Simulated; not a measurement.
# Pb2Ti2O6, r2SCAN: a self-consistent calculation at fixed positions

Program: an electronic-structure code (development build), plane waves with its own PAW datasets. The cell matches entry 9011190 of the Crystallography Open Database, at 0.980 times its volume per atom.

## Input

Lengths are in Å, energies in eV and positions fractional. Keys for the starting density, mixing and convergence are left out.

```yaml
crystal:
  lattice:
    - [3.86820576, 0.0, 0.0]
    - [0.0, 3.86820576, 0.0]
    - [0.0, 0.0, 8.28461424]
  atoms:
    - { symbol: Pb, position: [0.0, 0.0, 0.0] }
    - { symbol: Pb, position: [0.0, 0.0, 0.5] }
    - { symbol: Ti, position: [0.5, 0.5, 0.27] }
    - { symbol: Ti, position: [0.5, 0.5, 0.77] }
    - { symbol: O, position: [0.5, 0.5, 0.059] }
    - { symbol: O, position: [0.5, 0.5, 0.559] }
    - { symbol: O, position: [0.5, 0.0, 0.3105] }
    - { symbol: O, position: [0.5, 0.0, 0.8105] }
    - { symbol: O, position: [0.0, 0.5, 0.3105] }
    - { symbol: O, position: [0.0, 0.5, 0.8105] }
kpoints:
  mp_grid: { grid: [5, 5, 2], shift: [0.5, 0.5, 0.0] }
magnetization:
  spin_polarized: true
scf:
  occupations: { method: fermi_dirac }
hamiltonian:
  pseudopotentials: { kind: paw }
  xc: r2scan
basis:
  ecutwfc: 500
```

## Result

- Free energy: -32271.7304 eV per cell, -3227.1730 eV per atom (its zero depends on the PAW datasets)
- Energy extrapolated to zero smearing: -32271.7304 eV per cell
- Valence electrons: 88
- k-points at the start of the run: 12
- Spin: collinear, with every site's spin moment under 0.01 μB

Electrons near each atom are the smooth valence density's integral over a sphere (radii in Å: Pb 1.40, Ti 1.40, O 0.95). The spheres may overlap, only waves up to 11 Å⁻¹ are summed, and the values aren't ionic charges.

| Atom | Electrons |
|---|---|
| Pb 1 | 11.85 |
| Pb 2 | 11.85 |
| Ti 3 | 12.14 |
| Ti 4 | 12.14 |
| O 5 | 5.75 |
| O 6 | 5.75 |
| O 7 | 5.77 |
| O 8 | 5.77 |
| O 9 | 5.77 |
| O 10 | 5.77 |

Long-wave Fourier components of the smooth valence density, as its integral over the cell times exp(-iG·r), in electrons:

| h k l | d, Å | Re | Im |
|---|---|---|---|
| 0 0 2 | 4.142 | -5.18 | 11.6 |
| 0 1 0 | 3.868 | -8.65 | 0.00 |
| 1 0 0 | 3.868 | -8.65 | 0.00 |
| 0 1 2 | 2.827 | 20.9 | 2.44 |
| 0 1 -2 | 2.827 | 20.9 | -2.44 |
| 1 0 2 | 2.827 | 20.9 | 2.44 |
| 1 0 -2 | 2.827 | 20.9 | -2.44 |
| 1 1 0 | 2.735 | 18.2 | 0.00 |
| 1 -1 0 | 2.735 | 18.2 | 0.00 |
| 1 1 2 | 2.283 | 15.6 | -12.2 |
| 1 1 -2 | 2.283 | 15.6 | 12.2 |
| 1 -1 2 | 2.283 | 15.6 | -12.2 |
| 1 -1 -2 | 2.283 | 15.6 | 12.2 |
| 0 0 4 | 2.071 | 19.0 | -24.1 |

This state isn't known to be the ground state.
